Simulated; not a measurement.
# CsAuF6, PBE: a self-consistent calculation at fixed positions

Program: an electronic-structure code (development build), plane waves with its own PAW datasets. The cell is a known structure type with other elements put in, at an estimated volume. It was generated, and needn't be a real material.

## Input

Lengths are in Å, energies in eV and positions fractional. Keys for the starting density, mixing and convergence are left out.

```yaml
crystal:
  lattice:
    - [3.862349, 2.229929, 2.512722]
    - [-3.862349, 2.229929, 2.512722]
    - [0.0, -4.459858, 2.512722]
  atoms:
    - { symbol: Cs, position: [0.5, 0.5001, 0.5] }
    - { symbol: Au, position: [0.0, 0.0, 0.0] }
    - { symbol: F, position: [0.2787, 0.2787, 0.9493] }
    - { symbol: F, position: [0.9493, 0.2787, 0.2787] }
    - { symbol: F, position: [0.2787, 0.9493, 0.2787] }
    - { symbol: F, position: [0.0507, 0.7213, 0.7213] }
    - { symbol: F, position: [0.7213, 0.7213, 0.0507] }
    - { symbol: F, position: [0.7213, 0.0507, 0.7213] }
kpoints:
  mp_grid: { grid: [4, 4, 4], shift: [0.0, 0.0, 0.0] }
magnetization:
  spin_polarized: false
scf:
  occupations: { method: fermi_dirac, width: 0.0704 }
  lower_state_search: "off"
hamiltonian:
  pseudopotentials: { kind: paw }
  xc: pbe
basis:
  ecutwfc: 420
```

## Result

- Free energy: -23665.4946 eV per cell, -2958.1868 eV per atom (its zero depends on the PAW datasets)
- Energy extrapolated to zero smearing: -23665.4946 eV per cell
- Valence electrons: 70
- k-points at the start of the run: 24
- Spin: not polarised

Electrons near each atom are the smooth valence density's integral over a sphere (radii in Å: Cs 1.40, Au 1.40, F 0.96). The spheres may overlap, only waves up to 11 Å⁻¹ are summed, and the values aren't ionic charges.

| Atom | Electrons |
|---|---|
| Cs 1 | 6.74 |
| Au 2 | 18.45 |
| F 3 | 6.65 |
| F 4 | 6.65 |
| F 5 | 6.65 |
| F 6 | 6.65 |
| F 7 | 6.65 |
| F 8 | 6.65 |

Long-wave Fourier components of the smooth valence density, as the integral over the cell of the density times exp(-iG·r), in electrons:

| h k l | d, Å | Re | Im |
|---|---|---|---|
| 0 0 1 | 5.004 | 17.0 | 0.00 |
| 1 0 0 | 5.004 | 17.0 | 0.00 |
| 0 1 0 | 5.004 | 17.0 | 0.00 |
| 1 0 -1 | 3.862 | 18.5 | 0.00 |
| 1 -1 0 | 3.862 | 18.5 | 0.00 |
| 0 1 -1 | 3.862 | 18.5 | 0.00 |
| 0 1 1 | 3.284 | 8.22 | 0.00 |
| 1 1 0 | 3.284 | 8.22 | 0.00 |
| 1 0 1 | 3.284 | 8.22 | 0.00 |
| 1 -1 -1 | 3.057 | 20.5 | 0.00 |
| 1 1 -1 | 3.057 | 20.5 | 0.00 |
| 1 -1 1 | 3.057 | 20.5 | 0.00 |
| 1 1 1 | 2.513 | -21.5 | 0.00 |
| 0 0 2 | 2.502 | 0.95 | 0.00 |

This state isn't known to be the ground state.
